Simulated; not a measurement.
# Pr2S6Ba2, PBE: a self-consistent calculation at fixed positions

Program: an electronic-structure code (development build), plane waves with its own PAW datasets. The cell is a known structure type with other elements put in, then strained and with its atoms displaced. It was generated, and needn't be a real material.

## Input

Lengths are in Å, energies in eV and positions fractional. Keys for the starting density, mixing and convergence are left out.

```yaml
crystal:
  lattice:
    - [7.178093, -0.049523, -0.069919]
    - [-3.631935, 6.158972, 0.146803]
    - [-0.060005, 0.110832, 6.531691]
  atoms:
    - { symbol: Pr, position: [0.010477, 0.998678, 0.97765] }
    - { symbol: Pr, position: [0.988732, 0.002424, 0.511071] }
    - { symbol: S, position: [0.167929, 0.34268, 0.234008] }
    - { symbol: S, position: [0.854298, 0.161666, 0.757028] }
    - { symbol: S, position: [0.659639, 0.882079, 0.257096] }
    - { symbol: S, position: [0.843023, 0.66013, 0.750952] }
    - { symbol: S, position: [0.148096, 0.818273, 0.259692] }
    - { symbol: S, position: [0.339941, 0.180724, 0.780095] }
    - { symbol: Ba, position: [0.336617, 0.690208, 0.735803] }
    - { symbol: Ba, position: [0.658796, 0.337202, 0.235516] }
kpoints:
  mp_grid: { grid: [3, 3, 3], shift: [0.5, 0.5, 0.0] }
magnetization:
  spin_polarized: false
scf:
  occupations: { method: fermi_dirac }
  lower_state_search: "off"
hamiltonian:
  pseudopotentials: { kind: paw }
  xc: pbe
basis:
  ecutwfc: 420
```

## Result

- Free energy: -31196.1206 eV per cell, -3119.6121 eV per atom (its zero depends on the PAW datasets)
- Energy extrapolated to zero smearing: -31195.8448 eV per cell
- Valence electrons: 82
- k-points at the start of the run: 14
- Spin: not polarised

Electrons near each atom are the smooth valence density's integral over a sphere (radii in Å: Pr 1.40, S 1.32, Ba 1.40). The spheres may overlap, only waves up to 11 Å⁻¹ are summed, and the values aren't ionic charges.

| Atom | Electrons |
|---|---|
| Pr 1 | 10.81 |
| Pr 2 | 10.68 |
| S 3 | 5.27 |
| S 4 | 5.51 |
| S 5 | 5.29 |
| S 6 | 5.38 |
| S 7 | 5.30 |
| S 8 | 5.42 |
| Ba 9 | 7.26 |
| Ba 10 | 7.27 |

Long-wave Fourier components of the smooth valence density, as its integral over the cell times exp(-iG·r), in electrons:

| h k l | d, Å | Re | Im |
|---|---|---|---|
| 0 0 1 | 6.528 | 1.16 | 2.05 |
| 1 -1 0 | 6.230 | 16.8 | 0.28 |
| 1 0 0 | 6.158 | 18.8 | -0.32 |
| 0 1 0 | 6.131 | 19.3 | -0.33 |
| 1 -1 -1 | 4.585 | 2.70 | -5.20 |
| 0 1 1 | 4.549 | -3.44 | -0.50 |
| 1 0 1 | 4.483 | 2.59 | 1.19 |
| 1 0 -1 | 4.476 | -3.01 | -3.51 |
| 1 -1 1 | 4.433 | -1.17 | 0.38 |
| 0 1 -1 | 4.393 | 2.92 | -4.17 |
| 2 -1 0 | 3.588 | 16.2 | -0.14 |
| 1 -2 0 | 3.572 | 15.0 | 5.42 |
| 1 1 0 | 3.531 | 15.7 | 1.38 |
| 0 0 2 | 3.264 | -13.8 | 0.97 |

This state isn't known to be the ground state.
